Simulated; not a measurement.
# Rh4Sr2, a composed functional +U: a self-consistent calculation at fixed positions

Program: an electronic-structure code (development build), plane waves with its own PAW datasets. The cell is strained, with displaced atoms. It was generated, and needn't be a real material.

## Input

Lengths are in Å, energies in eV and positions fractional. Keys for the starting density, mixing and convergence are left out.

```yaml
crystal:
  lattice:
    - [0.000112, 3.844662, 3.857103]
    - [3.852819, 8.3e-05, 3.857132]
    - [3.853942, 3.845814, -0.00104]
  atoms:
    - { symbol: Rh, position: [0.663603, 0.621334, 0.615827] }
    - { symbol: Rh, position: [0.116587, 0.661823, 0.603005] }
    - { symbol: Rh, position: [0.576159, 0.662768, 0.128535] }
    - { symbol: Rh, position: [0.602208, 0.157365, 0.591681] }
    - { symbol: Sr, position: [0.015666, 0.017827, 0.967247] }
    - { symbol: Sr, position: [0.21918, 0.293254, 0.2207] }
kpoints:
  mp_grid: { grid: [4, 4, 4], shift: [0.0, 0.0, 0.0] }
magnetization:
  spin_polarized: false
scf:
  occupations: { method: tetrahedron }
  lower_state_search: "off"
hamiltonian:
  pseudopotentials: { kind: paw }
  xc: { exchange: { pbe: 0.23, rpbe: 0.77 }, correlation: lda }
  hubbard:
    projectors: all-electron-ortho-atomic
    sites: [{ species: Rh, l: d, u_eff: 3.07 }]
basis:
  ecutwfc: 420
```

## Result

- Free energy: -33015.3893 eV per cell, -5502.5649 eV per atom (its zero depends on the PAW datasets)
- Valence electrons: 88
- k-points at the start of the run: 36
- Spin: not polarised

Electrons near each atom are the smooth valence density's integral over a sphere (radii in Å: Rh 1.40, Sr 1.40). The spheres may overlap, only waves up to 11 Å⁻¹ are summed, and the values aren't ionic charges.

| Atom | Electrons |
|---|---|
| Rh 1 | 16.38 |
| Rh 2 | 16.42 |
| Rh 3 | 16.39 |
| Rh 4 | 16.36 |
| Sr 5 | 8.21 |
| Sr 6 | 8.21 |

Eigenvalues of the Hubbard occupation matrices (for one spin):

- Rh 1 4d: 0.76 0.78 0.91 0.95 0.96
- Rh 2 4d: 0.76 0.77 0.92 0.95 0.96
- Rh 3 4d: 0.76 0.78 0.92 0.95 0.96
- Rh 4 4d: 0.76 0.77 0.91 0.95 0.96

Long-wave Fourier components of the smooth valence density, as its integral over the cell times exp(-iG·r), in electrons:

| h k l | d, Å | Re | Im |
|---|---|---|---|
| 0 0 1 | 4.449 | -15.5 | 9.77 |
| 1 1 1 | 4.448 | -10.4 | -15.9 |
| 0 1 0 | 4.447 | -11.9 | 14.2 |
| 1 0 0 | 4.447 | -12.1 | 9.90 |
| 1 1 0 | 3.858 | 1.04 | -0.67 |
| 0 1 1 | 3.853 | 3.06 | 0.76 |
| 1 0 1 | 3.845 | -3.59 | -1.32 |
| 1 0 -1 | 2.727 | 7.95 | -7.16 |
| 1 2 1 | 2.726 | 7.53 | -3.75 |
| 0 1 -1 | 2.724 | 7.79 | -0.87 |
| 2 1 1 | 2.723 | 7.57 | 10.9 |
| 1 1 2 | 2.722 | 7.15 | 7.21 |
| 1 -1 0 | 2.721 | 6.79 | -1.77 |
| 1 1 -1 | 2.326 | 12.4 | -17.2 |

This state isn't known to be the ground state.
